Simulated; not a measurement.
# Mn2Sn2O6, revPBE with spin-orbit coupling: a self-consistent calculation at fixed positions

Program: an electronic-structure code (development build), plane waves with its own PAW datasets. The cell is strained, with displaced atoms. It was generated, and needn't be a real material.

## Input

Lengths are in Å, energies in eV and positions fractional. Keys for the starting density, mixing and convergence are left out.

```yaml
crystal:
  lattice:
    - [0.051221, -3.017892, 4.534908]
    - [2.513765, -1.73669, -4.529126]
    - [3.20916, 1.650443, 4.536528]
  atoms:
    - { symbol: Mn, position: [0.665585, 0.37961, 0.096769] }
    - { symbol: Mn, position: [0.377492, 0.65884, 0.913748] }
    - { symbol: Sn, position: [0.83234, 0.148544, 0.46399] }
    - { symbol: Sn, position: [0.135237, 0.841292, 0.540324] }
    - { symbol: O, position: [0.034029, 0.556504, 0.752962] }
    - { symbol: O, position: [0.416283, 0.22571, 0.758972] }
    - { symbol: O, position: [0.765216, 0.952141, 0.757195] }
    - { symbol: O, position: [0.972289, 0.459111, 0.262327] }
    - { symbol: O, position: [0.567515, 0.782266, 0.264072] }
    - { symbol: O, position: [0.226075, 0.029687, 0.272619] }
kpoints:
  mp_grid: { grid: [4, 4, 4], shift: [0.5, 0.0, 0.0] }
magnetization:
  noncollinear: true
  spin_orbit: true
scf:
  occupations: { method: fermi_dirac }
hamiltonian:
  pseudopotentials: { kind: paw_fr }
  xc: revpbe
basis:
  ecutwfc: 420
```

## Result

- Free energy: -23275.8862 eV per cell, -2327.5886 eV per atom (its zero depends on the PAW datasets)
- Energy extrapolated to zero smearing: -23275.6807 eV per cell
- Valence electrons: 94
- k-points at the start of the run: 32
- Spin: spinor wavefunctions, with every site's spin moment under 0.01 μB

Electrons near each atom are the smooth valence density's integral over a sphere (radii in Å: Mn 1.40, Sn 1.40, O 0.95). The spheres may overlap, only waves up to 11 Å⁻¹ are summed, and the values aren't ionic charges.

| Atom | Electrons |
|---|---|
| Mn 1 | 14.14 |
| Mn 2 | 14.28 |
| Sn 3 | 12.56 |
| Sn 4 | 12.84 |
| O 5 | 5.65 |
| O 6 | 5.64 |
| O 7 | 5.72 |
| O 8 | 5.72 |
| O 9 | 5.70 |
| O 10 | 5.70 |

Long-wave Fourier components of the smooth valence density, as its integral over the cell times exp(-iG·r), in electrons:

| h k l | d, Å | Re | Im |
|---|---|---|---|
| 0 0 1 | 4.778 | -0.70 | -0.33 |
| 1 -1 1 | 4.533 | -4.42 | 2.73 |
| 0 1 0 | 4.471 | -1.82 | 3.32 |
| 1 0 0 | 4.416 | -0.88 | 2.60 |
| 1 0 1 | 3.973 | -13.0 | 0.18 |
| 0 1 -1 | 3.925 | -14.5 | -0.25 |
| 1 -1 0 | 3.907 | -15.0 | -0.60 |
| 1 -1 2 | 2.894 | -27.7 | 1.22 |
| 0 1 1 | 2.854 | -26.8 | 2.24 |
| 1 0 -1 | 2.808 | -27.4 | 1.14 |
| 1 -2 1 | 2.731 | 22.5 | 2.93 |
| 2 -1 1 | 2.722 | 23.8 | -1.16 |
| 1 1 0 | 2.701 | 20.0 | -2.71 |
| 1 0 2 | 2.477 | 9.15 | -1.30 |

A later search on this cell and these settings reached a state 541 meV per atom lower, so the state above isn't the ground state.
